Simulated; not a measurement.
# Te3, r2SCAN: a self-consistent calculation at fixed positions

Program: an electronic-structure code (development build), plane waves with its own PAW datasets. The cell matches entry 1533530 of the Crystallography Open Database, at 0.976 times its volume per atom.

## Input

Lengths are in Å, energies in eV and positions fractional. Keys for the starting density, mixing and convergence are left out.

```yaml
crystal:
  lattice:
    - [4.20014379, 2.35218369, 0.0]
    - [4.20014379, -2.35218369, 0.0]
    - [-0.12940383, 0.0, -3.92561324]
  atoms:
    - { symbol: Te, position: [0.324, 0.324, 0.325] }
    - { symbol: Te, position: [0.676, 0.676, 0.675] }
    - { symbol: Te, position: [0.0, 0.0, 0.0] }
kpoints:
  mp_grid: { grid: [5, 5, 5], shift: [0.5, 0.5, 0.0] }
magnetization:
  spin_polarized: false
scf:
  occupations: { method: fermi_dirac }
  lower_state_search: "off"
hamiltonian:
  pseudopotentials: { kind: paw }
  xc: r2scan
basis:
  ecutwfc: 500
```

## Result

- Free energy: -20983.5397 eV per cell, -6994.5132 eV per atom (its zero depends on the PAW datasets)
- Energy extrapolated to zero smearing: -20983.5164 eV per cell
- Valence electrons: 48
- k-points at the start of the run: 39
- Spin: not polarised

Electrons near each atom are the smooth valence density's integral over a sphere (radii in Å: Te 1.40). The spheres may overlap, only waves up to 11 Å⁻¹ are summed, and the values aren't ionic charges.

| Atom | Electrons |
|---|---|
| Te 1 | 14.07 |
| Te 2 | 14.07 |
| Te 3 | 14.07 |

Long-wave Fourier components of the smooth valence density, as its integral over the cell times exp(-iG·r), in electrons:

| h k l | d, Å | Re | Im |
|---|---|---|---|
| 1 1 0 | 4.198 | -2.30 | 0.00 |
| 0 1 0 | 4.104 | 1.19 | 0.00 |
| 1 0 0 | 4.104 | 1.19 | 0.00 |
| 0 0 1 | 3.926 | 1.04 | 0.00 |
| 1 1 -1 | 2.916 | 1.03 | 0.00 |
| 0 1 -1 | 2.860 | 26.9 | 0.00 |
| 1 0 -1 | 2.860 | 26.9 | 0.00 |
| 1 1 1 | 2.821 | 26.2 | 0.00 |
| 0 1 1 | 2.814 | -1.63 | 0.00 |
| 1 0 1 | 2.814 | -1.63 | 0.00 |
| 1 2 0 | 2.405 | 22.3 | 0.00 |
| 2 1 0 | 2.405 | 22.3 | 0.00 |
| 1 -1 0 | 2.352 | 22.0 | 0.00 |
| 2 2 0 | 2.099 | 2.76 | 0.00 |

This state isn't known to be the ground state.
